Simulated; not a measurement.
# GeHf2, PBE with spin-orbit coupling: a self-consistent calculation at fixed positions

Program: an electronic-structure code (development build), plane waves with its own PAW datasets. The cell is a known structure type with other elements put in, at an estimated volume. It was generated, and needn't be a real material.

## Input

Lengths are in Å, energies in eV and positions fractional. Keys for the starting density, mixing and convergence are left out.

```yaml
crystal:
  lattice:
    - [0.0, 3.30068, 0.0]
    - [3.30068, 0.0, 0.0]
    - [1.65034, 1.65034, -5.615014]
  atoms:
    - { symbol: Ge, position: [0.0, 0.0, 0.0] }
    - { symbol: Hf, position: [0.33, 0.33, 0.34] }
    - { symbol: Hf, position: [0.67, 0.67, 0.66] }
kpoints:
  mp_grid: { grid: [6, 6, 3], shift: [0.0, 0.0, 0.0] }
magnetization:
  noncollinear: true
  spin_orbit: true
scf:
  occupations: { method: gaussian, width: 0.0263 }
hamiltonian:
  pseudopotentials: { kind: paw_fr }
  xc: pbe
basis:
  ecutwfc: 420
```

## Result

- Free energy: -35775.6159 eV per cell, -11925.2053 eV per atom (its zero depends on the PAW datasets)
- Energy extrapolated to zero smearing: -35775.6149 eV per cell
- Valence electrons: 66
- k-points at the start of the run: 34
- Spin: spinor wavefunctions, with every site's spin moment under 0.01 μB

Electrons near each atom are the smooth valence density's integral over a sphere (radii in Å: Ge 1.40, Hf 1.40). The spheres may overlap, only waves up to 11 Å⁻¹ are summed, and the values aren't ionic charges.

| Atom | Electrons |
|---|---|
| Ge 1 | 12.95 |
| Hf 2 | 24.06 |
| Hf 3 | 24.06 |

Long-wave Fourier components of the smooth valence density, as the integral over the cell of the density times exp(-iG·r), in electrons:

| h k l | d, Å | Re | Im |
|---|---|---|---|
| 0 0 1 | 5.615 | -12.1 | 0.00 |
| 0 1 0 | 3.167 | -7.31 | 0.00 |
| 0 1 1 | 3.167 | -7.31 | 0.00 |
| 1 0 0 | 3.167 | -7.31 | 0.00 |
| 1 0 1 | 3.167 | -7.31 | 0.00 |
| 0 0 2 | 2.808 | -4.64 | 0.00 |
| 0 1 2 | 2.476 | 38.5 | 0.00 |
| 0 1 -1 | 2.476 | 38.5 | 0.00 |
| 1 0 2 | 2.476 | 38.5 | 0.00 |
| 1 0 -1 | 2.476 | 38.5 | 0.00 |
| 1 1 1 | 2.334 | 36.6 | 0.00 |
| 1 -1 0 | 2.334 | 36.6 | 0.00 |
| 1 1 0 | 2.155 | -6.31 | 0.00 |
| 1 1 2 | 2.155 | -6.31 | 0.00 |

This state isn't known to be the ground state.
